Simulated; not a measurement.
# Sr2Fe2O4, a composed functional: a self-consistent calculation at fixed positions

Program: an electronic-structure code (development build), plane waves with its own PAW datasets. The cell is a known structure type with other elements put in, at an estimated volume. It was generated, and needn't be a real material.

## Input

Lengths are in Å, energies in eV and positions fractional. Keys for the starting density, mixing and convergence are left out.

```yaml
crystal:
  lattice:
    - [3.60278417, 0.0, 0.0]
    - [1.80139158, -8.23076631, 0.0]
    - [0.0, 0.0, -3.93881539]
  atoms:
    - { symbol: Sr, position: [0.331, 0.338, 0.75] }
    - { symbol: Sr, position: [0.669, 0.662, 0.25] }
    - { symbol: Fe, position: [0.061, 0.878, 0.75], spin: 4.0 }
    - { symbol: Fe, position: [0.939, 0.122, 0.25], spin: 4.0 }
    - { symbol: O, position: [0.945, 0.11, 0.75] }
    - { symbol: O, position: [0.055, 0.89, 0.25] }
    - { symbol: O, position: [0.181, 0.638, 0.75] }
    - { symbol: O, position: [0.819, 0.362, 0.25] }
kpoints:
  mp_grid: { grid: [5, 3, 5], shift: [0.0, 0.5, 0.0] }
magnetization:
  spin_polarized: true
scf:
  occupations: { method: gaussian, width: 0.0136 }
hamiltonian:
  pseudopotentials: { kind: paw }
  xc:
    exchange: { pbe: { weight: 1.0, kappa: 1.254, mu: 0.2181 } }
    correlation: { pbesol: 1.0 }
basis:
  ecutwfc: 420
```

## Result

- Free energy: -18371.5022 eV per cell, -2296.4378 eV per atom (its zero depends on the PAW datasets)
- Energy extrapolated to zero smearing: -18371.5022 eV per cell
- Valence electrons: 76
- k-points at the start of the run: 24
- Spin: collinear
- Total spin moment of the cell: about 6.4 μB

Electrons near each atom are the smooth valence density's integral over a sphere (radii in Å: Sr 1.40, Fe 1.40, O 0.95). The spheres may overlap, only waves up to 11 Å⁻¹ are summed, and the values aren't ionic charges. The spin moments are the program's own, from other spheres that don't overlap.

| Atom | Electrons | Spin moment, μB |
|---|---|---|
| Sr 1 | 8.13 | 0.00 |
| Sr 2 | 8.13 | 0.00 |
| Fe 3 | 16.03 | 2.68 |
| Fe 4 | 16.03 | 2.68 |
| O 5 | 5.74 | 0.15 |
| O 6 | 5.74 | 0.15 |
| O 7 | 5.66 | 0.07 |
| O 8 | 5.66 | 0.07 |

Long-wave Fourier components of the smooth valence density, as the integral over the cell of the density times exp(-iG·r), in electrons:

| h k l | d, Å | Re | Im |
|---|---|---|---|
| 0 1 0 | 8.231 | 14.0 | 0.00 |
| 0 2 0 | 4.115 | -4.50 | 0.00 |
| 0 1 1 | 3.553 | -8.96 | 0.00 |
| 0 1 -1 | 3.553 | 8.96 | 0.00 |
| 1 1 0 | 3.519 | 30.6 | 0.00 |
| 1 0 0 | 3.519 | 30.6 | 0.00 |
| 1 2 0 | 3.012 | 14.3 | 0.00 |
| 1 -1 0 | 3.012 | 14.3 | 0.00 |
| 0 2 1 | 2.845 | -12.6 | 0.00 |
| 0 2 -1 | 2.845 | 12.6 | 0.00 |
| 0 3 0 | 2.744 | -2.86 | 0.00 |
| 1 0 1 | 2.624 | 19.4 | 0.00 |
| 1 0 -1 | 2.624 | -19.4 | 0.00 |
| 1 1 1 | 2.624 | -19.4 | 0.00 |

This state isn't known to be the ground state.
